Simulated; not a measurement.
# Er9In9Rh9, a composed functional: a self-consistent calculation at fixed positions

Program: an electronic-structure code (development build), plane waves with its own PAW datasets. The cell is a slab in vacuum. It was generated, and needn't be a real material.

## Input

Lengths are in Å, energies in eV and positions fractional. Keys for the starting density, mixing and convergence are left out.

```yaml
crystal:
  lattice:
    - [3.920603, 0.0, 0.0]
    - [0.102223, -7.629685, 0.0]
    - [0.0, 0.0, 35.14184863]
  atoms:
    - { symbol: Er, position: [0.552079, 0.793507, 0.29137797] }
    - { symbol: Er, position: [0.483645, 0.277897, 0.48940258] }
    - { symbol: Er, position: [0.513556, 0.777848, 0.68192157] }
    - { symbol: Er, position: [0.481465, 0.240088, 0.27861684] }
    - { symbol: Er, position: [0.450816, 0.782116, 0.4521726] }
    - { symbol: Er, position: [0.498655, 0.267269, 0.64443742] }
    - { symbol: Er, position: [0.50603, 0.158189, 0.37712446] }
    - { symbol: Er, position: [0.548875, 0.643152, 0.56525271] }
    - { symbol: Er, position: [0.433397, 0.122869, 0.75812314] }
    - { symbol: In, position: [0.011886, 0.96815, 0.24187686] }
    - { symbol: In, position: [0.912327, 0.486804, 0.42877827] }
    - { symbol: In, position: [0.0217, 0.916108, 0.60460236] }
    - { symbol: In, position: [0.996907, 0.464963, 0.32498983] }
    - { symbol: In, position: [0.956077, 0.912105, 0.51357229] }
    - { symbol: In, position: [0.892829, 0.465698, 0.70763286] }
    - { symbol: In, position: [0.906557, 0.794712, 0.38390281] }
    - { symbol: In, position: [0.959034, 0.287943, 0.57544088] }
    - { symbol: In, position: [0.919041, 0.797129, 0.75384986] }
    - { symbol: Rh, position: [0.398998, 0.552564, 0.38097657] }
    - { symbol: Rh, position: [0.448117, 0.090366, 0.56361754] }
    - { symbol: Rh, position: [0.464796, 0.595965, 0.74474538] }
    - { symbol: Rh, position: [0.996392, 0.580686, 0.25228066] }
    - { symbol: Rh, position: [0.937052, 0.08059, 0.44884445] }
    - { symbol: Rh, position: [0.994048, 0.610559, 0.63135788] }
    - { symbol: Rh, position: [0.945764, 0.070719, 0.3201146] }
    - { symbol: Rh, position: [0.087666, 0.544971, 0.50599563] }
    - { symbol: Rh, position: [0.979762, 0.036998, 0.69035803] }
kpoints:
  mp_grid: { grid: [5, 3, 1], shift: [0.0, 0.5, 0.0] }
magnetization:
  spin_polarized: false
scf:
  occupations: { method: fermi_dirac }
  lower_state_search: "off"
hamiltonian:
  pseudopotentials: { kind: paw }
  xc: { exchange: { rpbe: 0.73, pbe: 0.27 }, correlation: lyp }
efield:
  axis: 3
  dipole_correction: true
  amplitude: 0.069
basis:
  ecutwfc: 420
```

## Result

- Free energy: -216826.6577 eV per cell, -8030.6170 eV per atom (its zero depends on the PAW datasets)
- Energy extrapolated to zero smearing: -216824.0612 eV per cell
- Valence electrons: 468
- k-points at the start of the run: 8
- Spin: not polarised

Electrons near each atom are the smooth valence density's integral over a sphere (radii in Å: Er 1.40, In 1.40, Rh 1.40). The spheres may overlap, only waves up to 11 Å⁻¹ are summed, and the values aren't ionic charges.

| Atom | Electrons |
|---|---|
| Er 1 | 20.11 |
| Er 2 | 20.13 |
| Er 3 | 20.23 |
| Er 4 | 20.12 |
| Er 5 | 20.12 |
| Er 6 | 20.00 |
| Er 7 | 20.03 |
| Er 8 | 20.05 |
| Er 9 | 19.95 |
| In 10 | 11.53 |
| In 11 | 11.70 |
| In 12 | 11.68 |
| In 13 | 11.62 |
| In 14 | 11.62 |
| In 15 | 11.76 |
| In 16 | 11.64 |
| In 17 | 11.75 |
| In 18 | 11.77 |
| Rh 19 | 16.42 |
| Rh 20 | 16.46 |
| Rh 21 | 16.59 |
| Rh 22 | 16.09 |
| Rh 23 | 16.28 |
| Rh 24 | 16.28 |
| Rh 25 | 16.39 |
| Rh 26 | 16.29 |
| Rh 27 | 16.22 |

Long-wave Fourier components of the smooth valence density, as its integral over the cell times exp(-iG·r), in electrons:

| h k l | d, Å | Re | Im |
|---|---|---|---|
| 0 0 1 | 35.142 | -261 | 6.74 |
| 0 0 2 | 17.571 | -51.3 | 2.68 |
| 0 0 3 | 11.714 | 74.1 | -5.75 |
| 0 0 4 | 8.786 | 57.2 | -3.35 |
| 0 1 0 | 7.630 | 10.1 | 13.2 |
| 0 1 1 | 7.456 | -9.14 | -2.35 |
| 0 1 -1 | 7.456 | 12.4 | -0.59 |
| 0 0 5 | 7.028 | -46.0 | -3.90 |
| 0 1 2 | 6.998 | -4.60 | -6.58 |
| 0 1 -2 | 6.998 | -22.0 | -15.8 |
| 0 1 3 | 6.393 | 11.0 | -1.03 |
| 0 1 -3 | 6.393 | -4.04 | 3.66 |
| 0 0 6 | 5.857 | -43.0 | 19.6 |
| 0 1 4 | 5.761 | -11.5 | 6.03 |

This state isn't known to be the ground state.
